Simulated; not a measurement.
# K2Zn2Ir2, PBE: a self-consistent calculation at fixed positions

Program: an electronic-structure code (development build), plane waves with its own PAW datasets. The cell is a known structure type with other elements put in, then strained and with its atoms displaced. It was generated, and needn't be a real material.

## Input

Lengths are in Å, energies in eV and positions fractional. Keys for the starting density, mixing and convergence are left out.

```yaml
crystal:
  lattice:
    - [4.31736, -0.001076, 0.011992]
    - [-2.159612, 3.741013, -0.012049]
    - [0.027736, -0.016165, 9.990133]
  atoms:
    - { symbol: K, position: [0.965202, 0.974298, 0.984547] }
    - { symbol: K, position: [0.036655, 0.05201, 0.510826] }
    - { symbol: Zn, position: [0.368074, 0.655837, 0.766945] }
    - { symbol: Zn, position: [0.600877, 0.274882, 0.262846] }
    - { symbol: Ir, position: [0.335945, 0.661136, 0.265928] }
    - { symbol: Ir, position: [0.71879, 0.402185, 0.751692] }
kpoints:
  mp_grid: { grid: [5, 5, 2], shift: [0.5, 0.0, 0.5] }
magnetization:
  spin_polarized: false
scf:
  occupations: { method: fermi_dirac }
  lower_state_search: "off"
hamiltonian:
  pseudopotentials: { kind: paw }
  xc: pbe
basis:
  ecutwfc: 420
```

## Result

- Free energy: -33580.5256 eV per cell, -5596.7543 eV per atom (its zero depends on the PAW datasets)
- Energy extrapolated to zero smearing: -33580.4325 eV per cell
- Valence electrons: 76
- k-points at the start of the run: 25
- Spin: not polarised

Electrons near each atom are the smooth valence density's integral over a sphere (radii in Å: K 1.40, Zn 1.40, Ir 1.40). The spheres may overlap, only waves up to 11 Å⁻¹ are summed, and the values aren't ionic charges.

| Atom | Electrons |
|---|---|
| K 1 | 7.87 |
| K 2 | 7.86 |
| Zn 3 | 11.54 |
| Zn 4 | 11.48 |
| Ir 5 | 15.82 |
| Ir 6 | 15.86 |

Long-wave Fourier components of the smooth valence density, as its integral over the cell times exp(-iG·r), in electrons:

| h k l | d, Å | Re | Im |
|---|---|---|---|
| 0 0 1 | 9.990 | -1.18 | 1.44 |
| 0 0 2 | 4.995 | -34.2 | 7.35 |
| 0 1 0 | 3.740 | -11.3 | 0.92 |
| 1 -1 0 | 3.740 | -4.85 | 1.39 |
| 1 0 0 | 3.739 | -10.7 | 0.12 |
| 1 -1 1 | 3.510 | 4.36 | 3.77 |
| 0 1 -1 | 3.507 | 0.45 | 9.33 |
| 1 0 1 | 3.505 | -8.46 | 8.29 |
| 0 1 1 | 3.499 | 0.12 | -2.89 |
| 1 0 -1 | 3.498 | 9.48 | -3.28 |
| 1 -1 -1 | 3.495 | -3.15 | -3.31 |
| 0 0 3 | 3.330 | 2.03 | 2.38 |
| 1 -1 2 | 3.003 | 22.1 | -1.18 |
| 0 1 -2 | 2.999 | 30.9 | 0.10 |

This state isn't known to be the ground state.
